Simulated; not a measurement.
# CuO6TeBa2, PBE0: a self-consistent calculation at fixed positions

Program: an electronic-structure code (development build), plane waves with its own PAW datasets. The cell matches entry 1521262 of the Crystallography Open Database, at 1.046 times its volume per atom.

## Input

Lengths are in Å, energies in eV and positions fractional. Keys for the starting density, mixing and convergence are left out.

```yaml
crystal:
  lattice:
    - [0.0, 5.674695, 0.0]
    - [5.674695, 0.0, 0.0]
    - [2.837347, 2.837347, -4.386537]
  atoms:
    - { symbol: Cu, position: [0.0, 0.0, 0.0] }
    - { symbol: O, position: [0.244, 0.263, 0.0] }
    - { symbol: O, position: [0.263, 0.756, 0.0] }
    - { symbol: O, position: [0.756, 0.737, 0.0] }
    - { symbol: O, position: [0.737, 0.244, 0.0] }
    - { symbol: Te, position: [0.5, 0.5, 0.0] }
    - { symbol: O, position: [0.281, 0.281, 0.438] }
    - { symbol: O, position: [0.719, 0.719, 0.562] }
    - { symbol: Ba, position: [0.75, 0.25, 0.5] }
    - { symbol: Ba, position: [0.25, 0.75, 0.5] }
kpoints:
  mp_grid: { grid: [2, 2, 3], shift: [0, 0, 0] }
magnetization:
  spin_polarized: false
scf:
  occupations: { method: fermi_dirac, width: 0.0571 }
hamiltonian:
  pseudopotentials: { kind: paw }
  xc: pbe0
basis:
  ecutwfc: 420
```

## Result

The hybrid ran on the mesh above. Its free energy and density were then corrected to a 4×4×4 mesh, by adding the change that a PBE run showed between the two meshes.

- Free energy: -28920.3858 eV per cell, -2892.0386 eV per atom (its zero depends on the PAW datasets)
- Valence electrons: 91
- k-points at the start of the run: 8
- Spin: not polarised

Electrons near each atom are the smooth valence density's integral over a sphere (radii in Å: Cu 1.40, O 0.95, Te 1.40, Ba 1.40). The spheres may overlap, only waves up to 11 Å⁻¹ are summed, and the values aren't ionic charges.

| Atom | Electrons |
|---|---|
| Cu 1 | 18.50 |
| O 2 | 5.72 |
| O 3 | 5.72 |
| O 4 | 5.72 |
| O 5 | 5.72 |
| Te 6 | 15.06 |
| O 7 | 5.75 |
| O 8 | 5.75 |
| Ba 9 | 7.35 |
| Ba 10 | 7.35 |

Long-wave Fourier components of the smooth valence density, as its integral over the cell times exp(-iG·r), in electrons:

| h k l | d, Å | Re | Im |
|---|---|---|---|
| 0 1 0 | 4.765 | 1.93 | 0.00 |
| 0 1 1 | 4.765 | 1.93 | 0.00 |
| 1 0 0 | 4.765 | 1.92 | 0.00 |
| 1 0 1 | 4.765 | 1.92 | 0.00 |
| 0 0 1 | 4.386 | 28.1 | 0.00 |
| 1 -1 0 | 4.013 | 27.0 | 0.00 |
| 1 1 1 | 4.013 | 27.0 | 0.00 |
| 1 -1 1 | 2.961 | 21.6 | 0.00 |
| 1 -1 -1 | 2.961 | 21.6 | 0.00 |
| 1 1 0 | 2.961 | 21.6 | 0.00 |
| 1 1 2 | 2.961 | 21.6 | 0.00 |
| 0 2 1 | 2.837 | 20.4 | 0.00 |
| 2 0 1 | 2.837 | 20.4 | 0.00 |
| 0 1 2 | 2.599 | 9.65 | 0.00 |

This state isn't known to be the ground state.
